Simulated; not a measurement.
# Tm10Ge6, r2SCAN: a self-consistent calculation at fixed positions

Program: an electronic-structure code (development build), plane waves with its own PAW datasets. The cell is a known structure type with other elements put in, at an estimated volume. It was generated, and needn't be a real material.

## Input

Lengths are in Å, energies in eV and positions fractional. Keys for the starting density, mixing and convergence are left out.

```yaml
crystal:
  lattice:
    - [4.214251, 7.299294, 0.0]
    - [-4.214251, 7.299294, 0.0]
    - [0.0, 0.0, 6.318853]
  atoms:
    - { symbol: Tm, position: [0.3333, 0.3334, 0.0] }
    - { symbol: Tm, position: [0.6666, 0.6667, 0.5] }
    - { symbol: Tm, position: [0.6667, 0.6666, 0.0] }
    - { symbol: Tm, position: [0.3334, 0.3333, 0.5] }
    - { symbol: Ge, position: [0.61, 0.39, 0.25] }
    - { symbol: Ge, position: [0.61, 0.0, 0.75] }
    - { symbol: Ge, position: [0.0, 0.61, 0.25] }
    - { symbol: Ge, position: [0.39, 0.61, 0.75] }
    - { symbol: Ge, position: [0.39, 0.0, 0.25] }
    - { symbol: Ge, position: [0.0, 0.39, 0.75] }
    - { symbol: Tm, position: [0.24, 0.76, 0.25] }
    - { symbol: Tm, position: [0.24, 0.0, 0.75] }
    - { symbol: Tm, position: [0.0, 0.24, 0.25] }
    - { symbol: Tm, position: [0.76, 0.24, 0.75] }
    - { symbol: Tm, position: [0.76, 0.0, 0.25] }
    - { symbol: Tm, position: [0.0, 0.76, 0.75] }
kpoints:
  mp_grid: { grid: [3, 3, 3], shift: [0.0, 0.0, 0.0] }
magnetization:
  spin_polarized: false
scf:
  occupations: { method: fermi_dirac, width: 0.0124 }
hamiltonian:
  pseudopotentials: { kind: paw }
  xc: r2scan
basis:
  ecutwfc: 500
```

## Result

- Free energy: -155047.3967 eV per cell, -9690.4623 eV per atom (its zero depends on the PAW datasets)
- Energy extrapolated to zero smearing: -155047.3526 eV per cell
- Valence electrons: 314
- k-points at the start of the run: 10
- Spin: not polarised

Electrons near each atom are the smooth valence density's integral over a sphere (radii in Å: Tm 1.40, Ge 1.40). The spheres may overlap, only waves up to 11 Å⁻¹ are summed, and the values aren't ionic charges.

| Atom | Electrons |
|---|---|
| Tm 1 | 20.96 |
| Tm 2 | 20.96 |
| Tm 3 | 20.96 |
| Tm 4 | 20.96 |
| Ge 5 | 13.07 |
| Ge 6 | 13.06 |
| Ge 7 | 13.06 |
| Ge 8 | 13.07 |
| Ge 9 | 13.06 |
| Ge 10 | 13.06 |
| Tm 11 | 20.85 |
| Tm 12 | 20.85 |
| Tm 13 | 20.85 |
| Tm 14 | 20.85 |
| Tm 15 | 20.85 |
| Tm 16 | 20.85 |

Long-wave Fourier components of the smooth valence density, as its integral over the cell times exp(-iG·r), in electrons:

| h k l | d, Å | Re | Im |
|---|---|---|---|
| 1 0 0 | 7.299 | -8.85 | 0.00 |
| 0 1 0 | 7.299 | -8.85 | 0.00 |
| 1 1 0 | 7.299 | -8.82 | 0.00 |
| 1 0 1 | 4.777 | 0.02 | 0.00 |
| 1 0 -1 | 4.777 | 0.02 | 0.00 |
| 0 1 1 | 4.777 | -0.02 | 0.00 |
| 0 1 -1 | 4.777 | -0.02 | 0.00 |
| 1 -1 0 | 4.214 | 10.8 | 0.00 |
| 2 1 0 | 4.214 | 10.8 | 0.00 |
| 1 2 0 | 4.214 | 10.8 | 0.00 |
| 2 0 0 | 3.650 | -39.5 | 0.00 |
| 0 2 0 | 3.650 | -39.5 | 0.00 |
| 2 2 0 | 3.650 | -39.6 | 0.00 |
| 1 -1 1 | 3.506 | 15.9 | 0.00 |

This state isn't known to be the ground state.
